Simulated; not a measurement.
# Zn10Lu2, a composed functional: a self-consistent calculation at fixed positions

Program: an electronic-structure code (development build), plane waves with its own PAW datasets. The cell is a known structure type with other elements put in, at an estimated volume, with no exact symmetry. It was generated, and needn't be a real material.

## Input

Lengths are in Å, energies in eV and positions fractional. Keys for the starting density, mixing and convergence are left out.

```yaml
crystal:
  lattice:
    - [5.4144369, -0.00536922, -0.03134809]
    - [-2.71186816, 4.73814931, -0.01190514]
    - [-0.05177886, -0.05260188, 8.79471517]
  atoms:
    - { symbol: Zn, position: [0.295528, 0.63581, 0.629927] }
    - { symbol: Zn, position: [0.673819, 0.335031, 0.136406] }
    - { symbol: Zn, position: [0.116297, 0.79285, 0.950794] }
    - { symbol: Zn, position: [0.299286, 0.15218, 0.481958] }
    - { symbol: Zn, position: [0.163062, 0.325206, 0.971089] }
    - { symbol: Zn, position: [0.837384, 0.186259, 0.450204] }
    - { symbol: Zn, position: [0.652096, 0.812986, 0.982099] }
    - { symbol: Zn, position: [0.798246, 0.652095, 0.449616] }
    - { symbol: Zn, position: [0.027403, 0.044959, 0.169353] }
    - { symbol: Zn, position: [0.005869, 0.027289, 0.69525] }
    - { symbol: Lu, position: [0.354175, 0.686477, 0.25249] }
    - { symbol: Lu, position: [0.699245, 0.304392, 0.76646] }
kpoints:
  mp_grid: { grid: [4, 4, 2], shift: [0.0, 0.0, 0.5] }
magnetization:
  spin_polarized: false
scf:
  occupations: { method: fermi_dirac }
  lower_state_search: "off"
hamiltonian:
  pseudopotentials: { kind: paw }
  xc: { exchange: r2scan, correlation: pbe }
basis:
  ecutwfc: 500
```

## Result

- Free energy: -62732.6013 eV per cell, -5227.7168 eV per atom (its zero depends on the PAW datasets)
- Energy extrapolated to zero smearing: -62732.4960 eV per cell
- Valence electrons: 170
- k-points at the start of the run: 16
- Spin: not polarised

Electrons near each atom are the smooth valence density's integral over a sphere (radii in Å: Zn 1.40, Lu 1.40). The spheres may overlap, only waves up to 11 Å⁻¹ are summed, and the values aren't ionic charges.

| Atom | Electrons |
|---|---|
| Zn 1 | 10.97 |
| Zn 2 | 11.00 |
| Zn 3 | 11.28 |
| Zn 4 | 11.30 |
| Zn 5 | 11.44 |
| Zn 6 | 11.24 |
| Zn 7 | 11.36 |
| Zn 8 | 11.19 |
| Zn 9 | 11.45 |
| Zn 10 | 11.32 |
| Lu 11 | 22.75 |
| Lu 12 | 22.76 |

Long-wave Fourier components of the smooth valence density, as its integral over the cell times exp(-iG·r), in electrons:

| h k l | d, Å | Re | Im |
|---|---|---|---|
| 0 0 1 | 8.794 | 3.82 | -1.21 |
| 0 1 0 | 4.735 | -1.17 | -5.36 |
| 1 -1 0 | 4.705 | -4.79 | 8.10 |
| 1 0 0 | 4.696 | 5.73 | 1.94 |
| 0 0 2 | 4.397 | -2.31 | -4.29 |
| 0 1 -1 | 4.190 | -21.3 | 3.42 |
| 1 0 -1 | 4.170 | 17.0 | -9.05 |
| 1 -1 -1 | 4.156 | -16.2 | 8.94 |
| 0 1 1 | 4.149 | 20.9 | 6.26 |
| 1 -1 1 | 4.141 | 16.5 | -2.55 |
| 1 0 1 | 4.115 | -13.8 | 8.03 |
| 0 1 -2 | 3.241 | 10.6 | 6.04 |
| 1 0 -2 | 3.236 | 21.8 | -2.15 |
| 1 -1 -2 | 3.219 | 18.0 | 0.59 |

This state isn't known to be the ground state.
